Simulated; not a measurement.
# Fe2LuGe2, PBE with spin-orbit coupling: a self-consistent calculation at fixed positions

Program: an electronic-structure code (development build), plane waves with its own PAW datasets. The cell is a known structure type with other elements put in, then strained and with its atoms displaced. It was generated, and needn't be a real material.

## Input

Lengths are in Å, energies in eV and positions fractional. Keys for the starting density, mixing and convergence are left out.

```yaml
crystal:
  lattice:
    - [-0.003427, 3.919419, -0.058291]
    - [3.889931, -0.003427, 0.092873]
    - [1.819987, 2.035362, -5.213082]
  atoms:
    - { symbol: Fe, position: [0.761991, 0.249845, 0.498948] }
    - { symbol: Fe, position: [0.243403, 0.752629, 0.488483] }
    - { symbol: Lu, position: [0.988605, 0.960068, 0.998933] }
    - { symbol: Ge, position: [0.388238, 0.374275, 0.229936] }
    - { symbol: Ge, position: [0.617496, 0.640066, 0.763711] }
kpoints:
  mp_grid: { grid: [5, 5, 4], shift: [0.5, 0.5, 0.0] }
magnetization:
  noncollinear: true
  spin_orbit: true
scf:
  occupations: { method: fermi_dirac, width: 0.0653 }
hamiltonian:
  pseudopotentials: { kind: paw_fr }
  xc: pbe
basis:
  ecutwfc: 420
```

## Result

- Free energy: -32302.6256 eV per cell, -6460.5251 eV per atom (its zero depends on the PAW datasets)
- Energy extrapolated to zero smearing: -32302.5755 eV per cell
- Valence electrons: 85
- k-points at the start of the run: 51
- Spin: spinor wavefunctions, with every site's spin moment under 0.01 μB

Electrons near each atom are the smooth valence density's integral over a sphere (radii in Å: Fe 1.40, Lu 1.40, Ge 1.40). The spheres may overlap, only waves up to 11 Å⁻¹ are summed, and the values aren't ionic charges.

| Atom | Electrons |
|---|---|
| Fe 1 | 15.86 |
| Fe 2 | 15.88 |
| Lu 3 | 22.87 |
| Ge 4 | 13.45 |
| Ge 5 | 13.44 |

Long-wave Fourier components of the smooth valence density, as its integral over the cell times exp(-iG·r), in electrons:

| h k l | d, Å | Re | Im |
|---|---|---|---|
| 0 0 1 | 5.224 | -4.29 | -0.93 |
| 1 0 1 | 3.705 | 0.87 | 1.42 |
| 0 1 0 | 3.700 | 4.30 | 5.43 |
| 1 0 0 | 3.634 | 4.33 | 1.63 |
| 0 1 1 | 3.588 | 1.67 | 5.28 |
| 1 -1 0 | 2.760 | 12.6 | -2.21 |
| 1 1 1 | 2.758 | 12.0 | 4.16 |
| 0 1 -1 | 2.657 | 26.5 | 3.12 |
| 1 0 2 | 2.642 | 29.1 | 1.74 |
| 0 0 2 | 2.612 | 19.0 | 1.17 |
| 1 0 -1 | 2.566 | 25.0 | 0.66 |
| 0 1 2 | 2.535 | 22.3 | 3.89 |
| 1 -1 1 | 2.498 | 35.0 | -2.00 |
| 1 1 0 | 2.452 | 34.4 | 4.23 |

A later search on this cell and these settings reached a state 51 meV per atom lower, so the state above isn't the ground state.
